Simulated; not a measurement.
# Mg3Au3Sm3, a composed functional: a self-consistent calculation at fixed positions

Program: an electronic-structure code (development build), plane waves with its own PAW datasets. The cell is a known structure type with other elements put in, at an estimated volume. It was generated, and needn't be a real material.

## Input

Lengths are in Å, energies in eV and positions fractional. Keys for the starting density, mixing and convergence are left out.

```yaml
crystal:
  lattice:
    - [3.82121196, 6.61853339, 0.0]
    - [-3.82121196, 6.61853339, 0.0]
    - [0.0, 0.0, 4.17044167]
  atoms:
    - { symbol: Mg, position: [0.754, 0.246, 0.5] }
    - { symbol: Mg, position: [0.246, 0.0, 0.5] }
    - { symbol: Mg, position: [0.0, 0.754, 0.5] }
    - { symbol: Au, position: [0.0, 0.0, 0.0] }
    - { symbol: Au, position: [0.3333, 0.3334, 0.5] }
    - { symbol: Au, position: [0.6667, 0.6666, 0.5] }
    - { symbol: Sm, position: [0.4125, 0.5875, 0.0] }
    - { symbol: Sm, position: [0.5875, 0.0, 0.0] }
    - { symbol: Sm, position: [0.0, 0.4125, 0.0] }
kpoints:
  mp_grid: { grid: [3, 3, 4], shift: [0.0, 0.0, 0.5] }
magnetization:
  spin_polarized: false
scf:
  occupations: { method: methfessel_paxton, width: 0.0111 }
  lower_state_search: "off"
hamiltonian:
  pseudopotentials: { kind: paw }
  xc: { exchange: { slater: 0.61, rpw86: 0.39 }, correlation: pbe }
basis:
  ecutwfc: 420
```

## Result

- Free energy: -68878.1853 eV per cell, -7653.1317 eV per atom (its zero depends on the PAW datasets)
- Energy extrapolated to zero smearing: -68878.1841 eV per cell
- Valence electrons: 135
- k-points at the start of the run: 8
- Spin: not polarised

Electrons near each atom are the smooth valence density's integral over a sphere (radii in Å: Mg 1.40, Au 1.40, Sm 1.40). The spheres may overlap, only waves up to 11 Å⁻¹ are summed, and the values aren't ionic charges.

| Atom | Electrons |
|---|---|
| Mg 1 | 9.02 |
| Mg 2 | 9.02 |
| Mg 3 | 9.02 |
| Au 4 | 17.90 |
| Au 5 | 17.88 |
| Au 6 | 17.88 |
| Sm 7 | 13.66 |
| Sm 8 | 13.66 |
| Sm 9 | 13.66 |

Long-wave Fourier components of the smooth valence density, as its integral over the cell times exp(-iG·r), in electrons:

| h k l | d, Å | Re | Im |
|---|---|---|---|
| 1 0 0 | 6.619 | -0.13 | 0.00 |
| 1 1 0 | 6.619 | -0.13 | 0.00 |
| 0 1 0 | 6.619 | -0.15 | 0.00 |
| 0 0 1 | 4.170 | -5.31 | 0.00 |
| 2 1 0 | 3.821 | 21.2 | -5.13 |
| 1 -1 0 | 3.821 | 21.2 | 5.13 |
| 1 2 0 | 3.821 | 21.2 | 5.13 |
| 1 0 1 | 3.528 | 11.6 | 0.00 |
| 1 0 -1 | 3.528 | 11.6 | 0.00 |
| 1 1 1 | 3.528 | 11.6 | 0.00 |
| 1 1 -1 | 3.528 | 11.6 | 0.00 |
| 0 1 1 | 3.528 | 11.6 | 0.00 |
| 0 1 -1 | 3.528 | 11.6 | 0.00 |
| 2 0 0 | 3.309 | 10.6 | 0.00 |

This state isn't known to be the ground state.
